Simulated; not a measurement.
# Mn2Cr4S8, a composed functional: a self-consistent calculation at fixed positions

Program: an electronic-structure code (development build), plane waves with its own PAW datasets. The cell is strained, with displaced atoms. It was generated, and needn't be a real material.

## Input

Lengths are in Å, energies in eV and positions fractional. Keys for the starting density, mixing and convergence are left out.

```yaml
crystal:
  lattice:
    - [-0.005978, 5.078509, 5.098424]
    - [4.946527, 0.042764, 5.049682]
    - [4.944069, 5.027308, 0.045222]
  atoms:
    - { symbol: Mn, position: [0.998001, 0.015458, 0.000122] }
    - { symbol: Mn, position: [0.252747, 0.270076, 0.246087] }
    - { symbol: Cr, position: [0.599658, 0.641357, 0.620175] }
    - { symbol: Cr, position: [0.110058, 0.614958, 0.620693] }
    - { symbol: Cr, position: [0.621894, 0.634626, 0.123653] }
    - { symbol: Cr, position: [0.625797, 0.10314, 0.627439] }
    - { symbol: S, position: [0.407874, 0.364647, 0.379695] }
    - { symbol: S, position: [0.397906, 0.880745, 0.84859] }
    - { symbol: S, position: [0.396672, 0.360449, 0.842516] }
    - { symbol: S, position: [0.855757, 0.416948, 0.869204] }
    - { symbol: S, position: [0.839541, 0.394008, 0.38356] }
    - { symbol: S, position: [0.863248, 0.854579, 0.872919] }
    - { symbol: S, position: [0.370882, 0.858664, 0.382181] }
    - { symbol: S, position: [0.849106, 0.876501, 0.410252] }
kpoints:
  mp_grid: { grid: [3, 3, 3], shift: [0.0, 0.5, 0.0] }
magnetization:
  spin_polarized: false
scf:
  occupations: { method: fermi_dirac }
  lower_state_search: "off"
hamiltonian:
  pseudopotentials: { kind: paw }
  xc: { exchange: r2scan, correlation: pbe }
basis:
  ecutwfc: 500
```

## Result

- Free energy: -28585.4222 eV per cell, -2041.8159 eV per atom (its zero depends on the PAW datasets)
- Energy extrapolated to zero smearing: -28585.0868 eV per cell
- Valence electrons: 134
- k-points at the start of the run: 14
- Spin: not polarised

Electrons near each atom are the smooth valence density's integral over a sphere (radii in Å: Mn 1.40, Cr 1.40, S 1.32). The spheres may overlap, only waves up to 11 Å⁻¹ are summed, and the values aren't ionic charges.

| Atom | Electrons |
|---|---|
| Mn 1 | 14.35 |
| Mn 2 | 14.42 |
| Cr 3 | 13.38 |
| Cr 4 | 13.31 |
| Cr 5 | 13.44 |
| Cr 6 | 13.68 |
| S 7 | 5.53 |
| S 8 | 5.55 |
| S 9 | 5.46 |
| S 10 | 5.53 |
| S 11 | 5.43 |
| S 12 | 5.45 |
| S 13 | 5.45 |
| S 14 | 5.57 |

Long-wave Fourier components of the smooth valence density, as the integral over the cell of the density times exp(-iG·r), in electrons:

| h k l | d, Å | Re | Im |
|---|---|---|---|
| 1 0 0 | 5.825 | -8.52 | 7.03 |
| 1 1 1 | 5.816 | -3.75 | -9.67 |
| 0 1 0 | 5.751 | -5.00 | 6.42 |
| 0 0 1 | 5.747 | -6.65 | 6.33 |
| 1 1 0 | 5.051 | -4.33 | 0.51 |
| 1 0 1 | 5.031 | 1.17 | 0.08 |
| 0 1 1 | 4.948 | -1.69 | 0.28 |
| 2 1 1 | 3.598 | 23.7 | -6.05 |
| 1 0 -1 | 3.536 | 23.1 | 0.38 |
| 1 2 1 | 3.533 | 22.3 | -5.66 |
| 0 1 -1 | 3.532 | 22.5 | -4.65 |
| 1 -1 0 | 3.531 | 22.3 | 4.02 |
| 1 1 2 | 3.525 | 22.6 | 0.28 |
| 2 1 0 | 3.055 | 21.9 | 23.4 |

This state isn't known to be the ground state. Spin polarisation was switched off, and a magnetic state may lie much lower.
